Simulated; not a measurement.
# Pt2H8K4, PBE: a self-consistent calculation at fixed positions

Program: an electronic-structure code (development build), plane waves with its own PAW datasets. The cell is disordered. It was generated, and needn't be a real material.

## Input

Lengths are in Å, energies in eV and positions fractional. Keys for the starting density, mixing and convergence are left out.

```yaml
crystal:
  lattice:
    - [6.893875, -0.757979, -0.231055]
    - [-0.203483, 5.503954, 0.646598]
    - [0.290361, 0.960941, 7.200546]
  atoms:
    - { symbol: Pt, position: [0.407672, 0.181214, 0.764023] }
    - { symbol: Pt, position: [0.086151, 0.006053, 0.503707] }
    - { symbol: H, position: [0.582548, 0.819526, 0.976379] }
    - { symbol: H, position: [0.679759, 0.264205, 0.588085] }
    - { symbol: H, position: [0.596024, 0.68614, 0.237759] }
    - { symbol: H, position: [0.90117, 0.726945, 0.279623] }
    - { symbol: H, position: [0.390623, 0.163243, 0.246907] }
    - { symbol: H, position: [0.759895, 0.844002, 0.324164] }
    - { symbol: H, position: [0.815913, 0.642685, 0.468931] }
    - { symbol: H, position: [0.286792, 0.324456, 0.976779] }
    - { symbol: K, position: [0.492214, 0.759565, 0.569065] }
    - { symbol: K, position: [0.762536, 0.308368, 0.216839] }
    - { symbol: K, position: [0.999643, 0.410592, 0.745582] }
    - { symbol: K, position: [0.229182, 0.756565, 0.127045] }
kpoints:
  mp_grid: { grid: [3, 4, 3], shift: [0.5, 0.5, 0.0] }
magnetization:
  spin_polarized: false
scf:
  occupations: { method: fermi_dirac }
  lower_state_search: "off"
hamiltonian:
  pseudopotentials: { kind: paw }
  xc: pbe
basis:
  ecutwfc: 420
```

## Result

- Free energy: -31314.7599 eV per cell, -2236.7686 eV per atom (its zero depends on the PAW datasets)
- Energy extrapolated to zero smearing: -31314.6622 eV per cell
- Valence electrons: 80
- k-points at the start of the run: 18
- Spin: not polarised

Electrons near each atom are the smooth valence density's integral over a sphere (radii in Å: Pt 1.40, H 0.66, K 1.40). The spheres may overlap, only waves up to 11 Å⁻¹ are summed, and the values aren't ionic charges.

| Atom | Electrons |
|---|---|
| Pt 1 | 16.64 |
| Pt 2 | 16.64 |
| H 3 | 0.50 |
| H 4 | 0.54 |
| H 5 | 0.54 |
| H 6 | 0.55 |
| H 7 | 0.51 |
| H 8 | 0.51 |
| H 9 | 0.50 |
| H 10 | 0.53 |
| K 11 | 7.88 |
| K 12 | 7.85 |
| K 13 | 7.87 |
| K 14 | 7.85 |

Long-wave Fourier components of the smooth valence density, as its integral over the cell times exp(-iG·r), in electrons:

| h k l | d, Å | Re | Im |
|---|---|---|---|
| 0 0 1 | 7.045 | -15.6 | 11.6 |
| 1 0 0 | 6.859 | -0.02 | -15.1 |
| 0 1 0 | 5.314 | 13.8 | -9.23 |
| 1 0 1 | 4.990 | 2.80 | -7.38 |
| 0 1 1 | 4.858 | 0.56 | -0.76 |
| 1 0 -1 | 4.843 | -19.4 | 10.3 |
| 1 -1 0 | 4.548 | -2.00 | -14.9 |
| 1 -1 -1 | 4.205 | -20.1 | -4.46 |
| 1 1 0 | 3.923 | 2.94 | -11.2 |
| 0 1 -1 | 3.814 | -25.8 | -5.45 |
| 1 1 1 | 3.761 | -10.1 | -10.2 |
| 1 -1 1 | 3.526 | -10.4 | 5.05 |
| 0 0 2 | 3.522 | -7.50 | -10.5 |
| 2 0 0 | 3.429 | 9.58 | 0.73 |

This state isn't known to be the ground state.
